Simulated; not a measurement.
# Ba4O12Mn2W2, PBE +U: a self-consistent calculation at fixed positions

Program: an electronic-structure code (development build), plane waves with its own PAW datasets. The cell matches entry 1528638 of the Crystallography Open Database, at 0.964 times its volume per atom.

## Input

Lengths are in Å, energies in eV and positions fractional. Keys for the starting density, mixing and convergence are left out.

```yaml
crystal:
  lattice:
    - [4.04734815, 8.09469631, 4.04734815]
    - [4.04734815, 0.0, 4.04734815]
    - [-4.04734815, 0.0, 4.04734815]
  atoms:
    - { symbol: Ba, position: [0.25, 0.25, 0.0], spin: 0.0 }
    - { symbol: Ba, position: [0.75, 0.25, 0.5], spin: 0.0 }
    - { symbol: Ba, position: [0.25, 0.75, 0.5], spin: 0.0 }
    - { symbol: Ba, position: [0.75, 0.75, 0.0], spin: 0.0 }
    - { symbol: O, position: [0.0, 0.25, 0.75], spin: 0.0 }
    - { symbol: O, position: [0.5, 0.25, 0.25], spin: 0.0 }
    - { symbol: O, position: [0.25, 0.75, 0.0], spin: 0.0 }
    - { symbol: O, position: [0.75, 0.75, 0.5], spin: 0.0 }
    - { symbol: O, position: [0.0, 0.75, 0.25], spin: 0.0 }
    - { symbol: O, position: [0.5, 0.75, 0.75], spin: 0.0 }
    - { symbol: O, position: [0.25, 0.25, 0.5], spin: 0.0 }
    - { symbol: O, position: [0.75, 0.25, 0.0], spin: 0.0 }
    - { symbol: O, position: [0.0, 0.25, 0.25], spin: 0.0 }
    - { symbol: O, position: [0.5, 0.25, 0.75], spin: 0.0 }
    - { symbol: O, position: [0.0, 0.75, 0.75], spin: 0.0 }
    - { symbol: O, position: [0.5, 0.75, 0.25], spin: 0.0 }
    - { symbol: Mn, position: [0.0, 0.0, 0.0], spin: 4.5 }
    - { symbol: Mn, position: [0.5, 0.0, 0.5], spin: -4.5 }
    - { symbol: W, position: [0.0, 0.5, 0.5], spin: 1.0 }
    - { symbol: W, position: [0.5, 0.5, 0.0], spin: -1.0 }
kpoints:
  mp_grid: { grid: [3, 4, 3], shift: [0.5, 0.0, 0.0] }
magnetization:
  spin_polarized: true
scf:
  occupations: { method: fermi_dirac }
hamiltonian:
  pseudopotentials: { kind: paw }
  xc: pbe
  hubbard:
    projectors: all-electron-ortho-atomic
    sites: [{ species: Mn, l: d, u_eff: 4.53 }]
basis:
  ecutwfc: 420
```

## Result

- Free energy: -59189.5041 eV per cell, -2959.4752 eV per atom (its zero depends on the PAW datasets)
- Energy extrapolated to zero smearing: -59189.4733 eV per cell
- Valence electrons: 170
- k-points at the start of the run: 14
- Spin: collinear
- Total spin moment of the cell: about 0.0 μB

Electrons near each atom are the smooth valence density's integral over a sphere (radii in Å: Ba 1.40, O 0.95, Mn 1.40, W 1.40). The spheres may overlap, only waves up to 11 Å⁻¹ are summed, and the values aren't ionic charges. The spin moments are the program's own, from other spheres that don't overlap.

| Atom | Electrons | Spin moment, μB |
|---|---|---|
| Ba 1 | 7.43 | 0.00 |
| Ba 2 | 7.43 | 0.00 |
| Ba 3 | 7.43 | 0.00 |
| Ba 4 | 7.43 | 0.00 |
| O 5 | 5.71 | 0.02 |
| O 6 | 5.71 | -0.02 |
| O 7 | 5.71 | 0.01 |
| O 8 | 5.71 | -0.01 |
| O 9 | 5.71 | 0.02 |
| O 10 | 5.71 | -0.02 |
| O 11 | 5.71 | -0.01 |
| O 12 | 5.71 | 0.01 |
| O 13 | 5.71 | 0.02 |
| O 14 | 5.71 | -0.02 |
| O 15 | 5.71 | 0.02 |
| O 16 | 5.71 | -0.02 |
| Mn 17 | 14.87 | 3.97 |
| Mn 18 | 14.87 | -3.97 |
| W 19 | 12.76 | 0.02 |
| W 20 | 12.76 | -0.02 |

Long-wave Fourier components of the smooth valence density, as the integral over the cell of the density times exp(-iG·r), in electrons:

| h k l | d, Å | Re | Im |
|---|---|---|---|
| 0 1 0 | 4.673 | 4.70 | 0.00 |
| 1 0 1 | 4.673 | 4.70 | 0.00 |
| 1 0 -1 | 4.673 | 4.70 | 0.00 |
| 2 1 0 | 4.673 | 4.70 | 0.00 |
| 2 0 0 | 4.047 | 41.8 | 0.00 |
| 1 1 1 | 4.047 | 41.8 | 0.00 |
| 1 1 -1 | 4.047 | 41.8 | 0.00 |
| 1 -1 -1 | 2.862 | 28.6 | 0.00 |
| 3 1 1 | 2.862 | 28.6 | 0.00 |
| 3 1 -1 | 2.862 | 28.6 | 0.00 |
| 1 -1 1 | 2.862 | 28.6 | 0.00 |
| 0 0 2 | 2.862 | 28.6 | 0.00 |
| 2 2 0 | 2.862 | 28.6 | 0.00 |
| 2 -1 0 | 2.441 | 7.15 | 0.00 |

This state isn't known to be the ground state.
